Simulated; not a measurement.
# SeGaHSi, r2SCAN: a self-consistent calculation at fixed positions

Program: an electronic-structure code (development build), plane waves with its own PAW datasets. The cell is a known structure type with other elements put in, at an estimated volume. It was generated, and needn't be a real material.

## Input

Lengths are in Å, energies in eV and positions fractional. Keys for the starting density, mixing and convergence are left out.

```yaml
crystal:
  lattice:
    - [2.011838, 3.484604, 0.0]
    - [-2.011838, 3.484604, 0.0]
    - [0.0, 0.0, 4.806102]
  atoms:
    - { symbol: Se, position: [0.0, 0.0, 0.0] }
    - { symbol: Ga, position: [0.6667, 0.6666, 0.5494] }
    - { symbol: H, position: [0.6667, 0.6666, 0.9031] }
    - { symbol: Si, position: [0.3333, 0.3334, 0.4444] }
kpoints:
  mp_grid: { grid: [5, 5, 4], shift: [0.0, 0.0, 0.5] }
magnetization:
  spin_polarized: false
scf:
  occupations: { method: fermi_dirac }
  lower_state_search: "off"
hamiltonian:
  pseudopotentials: { kind: paw }
  xc: r2scan
basis:
  ecutwfc: 500
```

## Result

- Free energy: -9920.9381 eV per cell, -2480.2345 eV per atom (its zero depends on the PAW datasets)
- Energy extrapolated to zero smearing: -9920.8990 eV per cell
- Valence electrons: 34
- k-points at the start of the run: 30
- Spin: not polarised

Electrons near each atom are the smooth valence density's integral over a sphere (radii in Å: Se 1.40, Ga 1.40, H 0.66, Si 1.40). The spheres may overlap, only waves up to 11 Å⁻¹ are summed, and the values aren't ionic charges.

| Atom | Electrons |
|---|---|
| Se 1 | 14.68 |
| Ga 2 | 12.29 |
| H 3 | 0.58 |
| Si 4 | 3.17 |

Long-wave Fourier components of the smooth valence density, as its integral over the cell times exp(-iG·r), in electrons:

| h k l | d, Å | Re | Im |
|---|---|---|---|
| 0 0 1 | 4.806 | 1.46 | 3.03 |
| 0 1 0 | 3.485 | 5.85 | 7.83 |
| 1 1 0 | 3.485 | 5.86 | -7.84 |
| 1 0 0 | 3.485 | 5.86 | 7.84 |
| 0 1 1 | 2.821 | 11.9 | -7.52 |
| 0 1 -1 | 2.821 | 17.6 | -4.72 |
| 1 0 1 | 2.821 | 11.9 | -7.52 |
| 1 0 -1 | 2.821 | 17.6 | -4.73 |
| 1 1 1 | 2.821 | 17.6 | 4.73 |
| 1 1 -1 | 2.821 | 11.9 | 7.52 |
| 0 0 2 | 2.403 | 16.3 | -3.81 |
| 1 2 0 | 2.012 | 15.1 | 0.00 |
| 1 -1 0 | 2.012 | 15.1 | 0.00 |
| 2 1 0 | 2.012 | 15.1 | 0.00 |

This state isn't known to be the ground state.
